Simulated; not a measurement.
# Nb6Al2C3B, a composed functional: a self-consistent calculation at fixed positions

Program: an electronic-structure code (development build), plane waves with its own PAW datasets. The cell is a crystal's, with a point defect. It was generated, and needn't be a real material.

## Input

Lengths are in Å, energies in eV and positions fractional. Keys for the starting density, mixing and convergence are left out.

```yaml
crystal:
  lattice:
    - [3.039115, -0.006196, -0.01324]
    - [-1.524924, 2.596415, 0.009873]
    - [-0.081989, 0.023266, 18.461316]
  atoms:
    - { symbol: Nb, position: [0.715471, 0.374795, 0.632379] }
    - { symbol: Nb, position: [0.324425, 0.660548, 0.132294] }
    - { symbol: Nb, position: [0.688325, 0.343507, 0.868189] }
    - { symbol: Nb, position: [0.306404, 0.66269, 0.359204] }
    - { symbol: Nb, position: [0.993423, 0.969567, 0.497348] }
    - { symbol: Nb, position: [0.981198, 0.997191, 0.997571] }
    - { symbol: Al, position: [0.990961, 0.976929, 0.749425] }
    - { symbol: Al, position: [0.996586, 0.982654, 0.24514] }
    - { symbol: C, position: [0.327315, 0.66703, 0.573598] }
    - { symbol: B, position: [0.688335, 0.369229, 0.070233] }
    - { symbol: C, position: [0.311862, 0.641394, 0.933334] }
    - { symbol: C, position: [0.659157, 0.3129, 0.43488] }
kpoints:
  mp_grid: { grid: [7, 7, 1], shift: [0.5, 0.5, 0.0] }
magnetization:
  spin_polarized: false
scf:
  occupations: { method: fermi_dirac }
  lower_state_search: "off"
hamiltonian:
  pseudopotentials: { kind: paw }
  xc:
    exchange: { pbe: { weight: 1.0, kappa: 0.864, mu: 0.2198 } }
    correlation: pbesol
basis:
  ecutwfc: 420
```

## Result

- Free energy: -29361.8738 eV per cell, -2446.8228 eV per atom (its zero depends on the PAW datasets)
- Energy extrapolated to zero smearing: -29361.8275 eV per cell
- Valence electrons: 99
- k-points at the start of the run: 25
- Spin: not polarised

Electrons near each atom are the smooth valence density's integral over a sphere (radii in Å: Nb 1.40, Al 1.40, C 1.06, B 1.15). The spheres may overlap, only waves up to 11 Å⁻¹ are summed, and the values aren't ionic charges.

| Atom | Electrons |
|---|---|
| Nb 1 | 12.09 |
| Nb 2 | 12.03 |
| Nb 3 | 11.92 |
| Nb 4 | 11.69 |
| Nb 5 | 12.13 |
| Nb 6 | 12.28 |
| Al 7 | 2.34 |
| Al 8 | 2.45 |
| C 9 | 4.29 |
| B 10 | 3.74 |
| C 11 | 4.33 |
| C 12 | 4.21 |

Long-wave Fourier components of the smooth valence density, as its integral over the cell times exp(-iG·r), in electrons:

| h k l | d, Å | Re | Im |
|---|---|---|---|
| 0 0 1 | 18.461 | -0.24 | 0.04 |
| 0 0 2 | 9.230 | 22.4 | 0.78 |
| 0 0 3 | 6.154 | 0.74 | 2.50 |
| 0 0 4 | 4.615 | -17.1 | 0.68 |
| 0 0 5 | 3.692 | -1.34 | 1.40 |
| 0 0 6 | 3.077 | 14.8 | 3.60 |
| 0 0 7 | 2.637 | 0.15 | -2.65 |
| 1 -1 0 | 2.627 | -4.67 | 0.23 |
| 1 0 0 | 2.617 | 0.76 | 0.52 |
| 1 -1 -1 | 2.604 | -10.5 | 2.60 |
| 1 -1 1 | 2.597 | 12.3 | 2.67 |
| 1 0 -1 | 2.594 | 12.8 | -1.32 |
| 0 1 0 | 2.593 | -5.28 | 2.77 |
| 1 0 1 | 2.589 | -13.5 | 0.32 |

This state isn't known to be the ground state.
